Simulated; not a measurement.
# Ni4In4, PBE with spin-orbit coupling: a self-consistent calculation at fixed positions

Program: an electronic-structure code (development build), plane waves with its own PAW datasets. The cell is a known structure type with other elements put in, at an estimated volume. It was generated, and needn't be a real material.

## Input

Lengths are in Å, energies in eV and positions fractional. Keys for the starting density, mixing and convergence are left out.

```yaml
crystal:
  lattice:
    - [4.409361, 0.0, 4.228365]
    - [0.0, 4.409361, 0.0]
    - [4.409361, 0.0, -4.228365]
  atoms:
    - { symbol: Ni, position: [0.25, 0.5, 0.75], spin: 2, spin_axis: [0.72177, 0.0, -0.69214] }
    - { symbol: Ni, position: [0.75, 0.5, 0.25], spin: 2, spin_axis: [0.72177, 0.0, -0.69214] }
    - { symbol: Ni, position: [0.0, 0.0, 0.5], spin: 2, spin_axis: [0.72177, 0.0, -0.69214] }
    - { symbol: Ni, position: [0.5, 0.0, 0.0], spin: 2, spin_axis: [0.72177, 0.0, -0.69214] }
    - { symbol: In, position: [0.0, 0.0, 0.0] }
    - { symbol: In, position: [0.5, 0.0, 0.5] }
    - { symbol: In, position: [0.25, 0.5, 0.25] }
    - { symbol: In, position: [0.75, 0.5, 0.75] }
kpoints:
  mp_grid: { grid: [3, 4, 3], shift: [0.5, 0.5, 0.5] }
magnetization:
  noncollinear: true
  spin_orbit: true
scf:
  occupations: { method: fermi_dirac, width: 0.0789 }
hamiltonian:
  pseudopotentials: { kind: paw_fr }
  xc: pbe
basis:
  ecutwfc: 420
```

## Result

- Free energy: -45756.7845 eV per cell, -5719.5981 eV per atom (its zero depends on the PAW datasets)
- Energy extrapolated to zero smearing: -45756.7209 eV per cell
- Valence electrons: 124
- k-points at the start of the run: 10
- Spin: spinor wavefunctions, with every site's spin moment under 0.01 μB

Electrons near each atom are the smooth valence density's integral over a sphere (radii in Å: Ni 1.38, In 1.40). The spheres may overlap, only waves up to 11 Å⁻¹ are summed, and the values aren't ionic charges.

| Atom | Electrons |
|---|---|
| Ni 1 | 17.14 |
| Ni 2 | 17.14 |
| Ni 3 | 17.14 |
| Ni 4 | 17.14 |
| In 5 | 11.38 |
| In 6 | 11.38 |
| In 7 | 11.38 |
| In 8 | 11.38 |

Long-wave Fourier components of the smooth valence density, as the integral over the cell of the density times exp(-iG·r), in electrons:

| h k l | d, Å | Re | Im |
|---|---|---|---|
| 1 0 -1 | 4.228 | -23.7 | 0.00 |
| 1 1 1 | 3.118 | -24.2 | 0.00 |
| 1 -1 1 | 3.118 | -24.2 | 0.00 |
| 0 1 2 | 2.509 | 74.5 | 0.00 |
| 0 1 -2 | 2.509 | 74.5 | 0.00 |
| 2 1 0 | 2.509 | 74.5 | 0.00 |
| 2 -1 0 | 2.509 | 74.5 | 0.00 |
| 0 2 0 | 2.205 | 66.9 | 0.00 |
| 2 0 2 | 2.205 | 66.9 | 0.00 |
| 2 0 -2 | 2.114 | 64.4 | 0.00 |
| 1 0 3 | 1.955 | -22.9 | 0.00 |
| 1 2 -1 | 1.955 | -22.9 | 0.00 |
| 1 -2 -1 | 1.955 | -22.9 | 0.00 |
| 3 0 1 | 1.955 | -22.9 | 0.00 |

This state isn't known to be the ground state.
